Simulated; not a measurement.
# Sm2B4Ga4, PBE +U: a self-consistent calculation at fixed positions

Program: an electronic-structure code (development build), plane waves with its own PAW datasets. The cell is a known structure type with other elements put in, at an estimated volume. It was generated, and needn't be a real material.

## Input

Lengths are in Å, energies in eV and positions fractional. Keys for the starting density, mixing and convergence are left out.

```yaml
crystal:
  lattice:
    - [6.16015281, 0.0, 0.0]
    - [0.0, 6.16015281, 0.0]
    - [0.0, 0.0, 4.07812893]
  atoms:
    - { symbol: Sm, position: [0.0, 0.0, 0.0] }
    - { symbol: Sm, position: [0.5, 0.5, 0.0] }
    - { symbol: B, position: [0.3626, 0.8626, 0.5] }
    - { symbol: B, position: [0.1374, 0.3626, 0.5] }
    - { symbol: B, position: [0.6374, 0.1374, 0.5] }
    - { symbol: B, position: [0.8626, 0.6374, 0.5] }
    - { symbol: Ga, position: [0.162, 0.662, 0.5] }
    - { symbol: Ga, position: [0.338, 0.162, 0.5] }
    - { symbol: Ga, position: [0.838, 0.338, 0.5] }
    - { symbol: Ga, position: [0.662, 0.838, 0.5] }
kpoints:
  mp_grid: { grid: [3, 3, 5], shift: [0.0, 0.0, 0.5] }
magnetization:
  spin_polarized: true
scf:
  occupations: { method: fermi_dirac }
hamiltonian:
  pseudopotentials: { kind: paw }
  xc: pbe
  hubbard:
    projectors: all-electron-ortho-atomic
    sites: [{ species: Sm, l: f, u_eff: 5.98 }]
basis:
  ecutwfc: 420
```

## Result

- Free energy: -32233.9083 eV per cell, -3223.3908 eV per atom (its zero depends on the PAW datasets)
- Energy extrapolated to zero smearing: -32233.8446 eV per cell
- Valence electrons: 96
- k-points at the start of the run: 23 (the crystal's symmetry wasn't imposed)
- Spin: collinear
- Total spin moment of the cell: about 0.0 μB

Electrons near each atom are the smooth valence density's integral over a sphere (radii in Å: Sm 1.40, B 1.15, Ga 1.40). The spheres may overlap, only waves up to 11 Å⁻¹ are summed, and the values aren't ionic charges. The spin moments are the program's own, from other spheres that don't overlap.

| Atom | Electrons | Spin moment, μB |
|---|---|---|
| Sm 1 | 13.90 | -5.82 |
| Sm 2 | 13.90 | 5.82 |
| B 3 | 3.45 | 0.00 |
| B 4 | 3.45 | 0.00 |
| B 5 | 3.45 | 0.00 |
| B 6 | 3.45 | 0.00 |
| Ga 7 | 13.26 | 0.00 |
| Ga 8 | 13.26 | 0.00 |
| Ga 9 | 13.26 | 0.00 |
| Ga 10 | 13.26 | 0.00 |

Long-wave Fourier components of the smooth valence density, as its integral over the cell times exp(-iG·r), in electrons:

| h k l | d, Å | Re | Im |
|---|---|---|---|
| 1 1 0 | 4.356 | 7.78 | 0.00 |
| 1 -1 0 | 4.356 | 7.78 | 0.00 |
| 0 0 1 | 4.078 | -27.7 | 0.00 |
| 0 2 0 | 3.080 | 0.39 | 0.00 |
| 2 0 0 | 3.080 | 0.39 | 0.00 |
| 1 1 1 | 2.977 | 29.9 | 0.00 |
| 1 1 -1 | 2.977 | 29.9 | 0.00 |
| 1 -1 1 | 2.977 | 29.9 | 0.00 |
| 1 -1 -1 | 2.977 | 29.9 | 0.00 |
| 1 2 0 | 2.755 | -22.3 | 0.00 |
| 1 -2 0 | 2.755 | 22.3 | 0.00 |
| 2 1 0 | 2.755 | 22.3 | 0.00 |
| 2 -1 0 | 2.755 | -22.3 | 0.00 |
| 0 2 1 | 2.458 | 29.4 | 0.00 |

This state isn't known to be the ground state. An open f shell has many self-consistent states, and a run often ends in a higher one.
